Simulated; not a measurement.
# MnNbF6, PBE: a self-consistent calculation at fixed positions

Program: an electronic-structure code (development build), plane waves with its own PAW datasets. The cell matches entry 1507759 of the Crystallography Open Database, at 1.017 times its volume per atom.

## Input

Lengths are in Å, energies in eV and positions fractional. Keys for the starting density, mixing and convergence are left out.

```yaml
crystal:
  lattice:
    - [5.415235, 0.0, 0.0]
    - [-2.707617, 4.689734, 0.0]
    - [0.0, -3.126486, 4.826618]
  atoms:
    - { symbol: Mn, position: [0.5, 0.0, 0.5] }
    - { symbol: Nb, position: [0.0, 0.0, 0.0] }
    - { symbol: F, position: [0.3427, 0.4819, 0.2427] }
    - { symbol: F, position: [0.7608, 0.1035, 0.2427] }
    - { symbol: F, position: [0.1392, 0.9, 0.2427] }
    - { symbol: F, position: [0.6573, 0.5181, 0.7573] }
    - { symbol: F, position: [0.2392, 0.8965, 0.7573] }
    - { symbol: F, position: [0.8608, 0.1, 0.7573] }
kpoints:
  mp_grid: { grid: [4, 5, 4], shift: [0.5, 0.5, 0.5] }
magnetization:
  spin_polarized: false
scf:
  occupations: { method: fermi_dirac }
  lower_state_search: "off"
hamiltonian:
  pseudopotentials: { kind: paw }
  xc: pbe
basis:
  ecutwfc: 420
```

## Result

- Free energy: -13303.9193 eV per cell, -1662.9899 eV per atom (its zero depends on the PAW datasets)
- Energy extrapolated to zero smearing: -13303.7979 eV per cell
- Valence electrons: 70
- k-points at the start of the run: 40
- Spin: not polarised

Electrons near each atom are the smooth valence density's integral over a sphere (radii in Å: Mn 1.40, Nb 1.40, F 0.96). The spheres may overlap, only waves up to 11 Å⁻¹ are summed, and the values aren't ionic charges.

| Atom | Electrons |
|---|---|
| Mn 1 | 14.20 |
| Nb 2 | 11.78 |
| F 3 | 6.72 |
| F 4 | 6.71 |
| F 5 | 6.72 |
| F 6 | 6.72 |
| F 7 | 6.71 |
| F 8 | 6.72 |

Long-wave Fourier components of the smooth valence density, as the integral over the cell of the density times exp(-iG·r), in electrons:

| h k l | d, Å | Re | Im |
|---|---|---|---|
| 0 0 1 | 4.827 | -1.41 | 0.00 |
| 0 1 -1 | 4.462 | -1.26 | 0.00 |
| 1 0 0 | 4.462 | -1.26 | 0.00 |
| 1 -1 0 | 4.462 | -1.26 | 0.00 |
| 0 1 0 | 3.936 | 27.5 | 0.00 |
| 1 0 -1 | 3.936 | 27.5 | 0.00 |
| 1 -1 1 | 3.936 | 27.5 | 0.00 |
| 0 1 -2 | 2.866 | 10.0 | 0.00 |
| 1 0 1 | 2.866 | 10.0 | 0.00 |
| 1 -1 -1 | 2.866 | 10.0 | 0.00 |
| 2 -1 0 | 2.708 | 2.26 | 0.00 |
| 1 1 -1 | 2.708 | 2.26 | 0.00 |
| 1 -2 1 | 2.708 | 2.26 | 0.00 |
| 0 1 1 | 2.464 | -4.85 | 0.00 |

This state isn't known to be the ground state. Spin polarisation was switched off, and a magnetic state may lie much lower.
